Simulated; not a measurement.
# Ir2Sn8Li2, r2SCAN: a self-consistent calculation at fixed positions

Program: an electronic-structure code (development build), plane waves with its own PAW datasets. The cell is strained, with displaced atoms. It was generated, and needn't be a real material.

## Input

Lengths are in Å, energies in eV and positions fractional. Keys for the starting density, mixing and convergence are left out.

```yaml
crystal:
  lattice:
    - [0.046844, 6.522959, 0.022503]
    - [6.596606, 0.046844, -0.026118]
    - [3.344182, 3.265553, -5.515593]
  atoms:
    - { symbol: Ir, position: [0.243786, 0.250685, 0.500107] }
    - { symbol: Ir, position: [0.754461, 0.746675, 0.503298] }
    - { symbol: Sn, position: [0.698255, 0.522451, 0.274408] }
    - { symbol: Sn, position: [0.52088, 0.024441, 0.253334] }
    - { symbol: Sn, position: [0.035361, 0.204949, 0.267999] }
    - { symbol: Sn, position: [0.195173, 0.704028, 0.275765] }
    - { symbol: Sn, position: [0.797676, 0.28349, 0.739356] }
    - { symbol: Sn, position: [0.973315, 0.793242, 0.732517] }
    - { symbol: Sn, position: [0.480481, 0.984831, 0.723903] }
    - { symbol: Sn, position: [0.291835, 0.472661, 0.730981] }
    - { symbol: Li, position: [0.003308, 0.003038, 0.009128] }
    - { symbol: Li, position: [0.495625, 0.497464, 0.000974] }
kpoints:
  mp_grid: { grid: [3, 3, 3], shift: [0.0, 0.0, 0.0] }
magnetization:
  spin_polarized: false
scf:
  occupations: { method: fermi_dirac }
  lower_state_search: "off"
hamiltonian:
  pseudopotentials: { kind: paw }
  xc: r2scan
basis:
  ecutwfc: 500
```

## Result

- Free energy: -72619.8961 eV per cell, -6051.6580 eV per atom (its zero depends on the PAW datasets)
- Energy extrapolated to zero smearing: -72619.8702 eV per cell
- Valence electrons: 152
- k-points at the start of the run: 14
- Spin: not polarised

Electrons near each atom are the smooth valence density's integral over a sphere (radii in Å: Ir 1.40, Sn 1.40, Li 1.40). The spheres may overlap, only waves up to 11 Å⁻¹ are summed, and the values aren't ionic charges.

| Atom | Electrons |
|---|---|
| Ir 1 | 16.14 |
| Ir 2 | 16.09 |
| Sn 3 | 12.32 |
| Sn 4 | 12.33 |
| Sn 5 | 12.35 |
| Sn 6 | 12.38 |
| Sn 7 | 12.38 |
| Sn 8 | 12.34 |
| Sn 9 | 12.32 |
| Sn 10 | 12.34 |
| Li 11 | 2.96 |
| Li 12 | 2.94 |

Long-wave Fourier components of the smooth valence density, as its integral over the cell times exp(-iG·r), in electrons:

| h k l | d, Å | Re | Im |
|---|---|---|---|
| 0 1 1 | 5.681 | 1.90 | -0.72 |
| 0 1 0 | 5.641 | 0.36 | -1.29 |
| 1 0 0 | 5.631 | 1.34 | -0.68 |
| 1 0 1 | 5.597 | -3.02 | 1.18 |
| 0 0 1 | 5.514 | -34.4 | 0.18 |
| 1 1 1 | 4.671 | 5.24 | 0.21 |
| 1 -1 0 | 4.605 | 7.63 | -0.40 |
| 1 1 2 | 3.565 | -14.8 | 2.30 |
| 1 1 0 | 3.563 | -17.4 | 1.33 |
| 1 -1 -1 | 3.553 | -15.9 | 1.04 |
| 1 -1 1 | 3.516 | -18.5 | -0.20 |
| 0 2 1 | 3.298 | -1.75 | -0.47 |
| 2 0 1 | 3.261 | -5.05 | -0.33 |
| 0 1 2 | 3.222 | -1.07 | -2.46 |

This state isn't known to be the ground state.
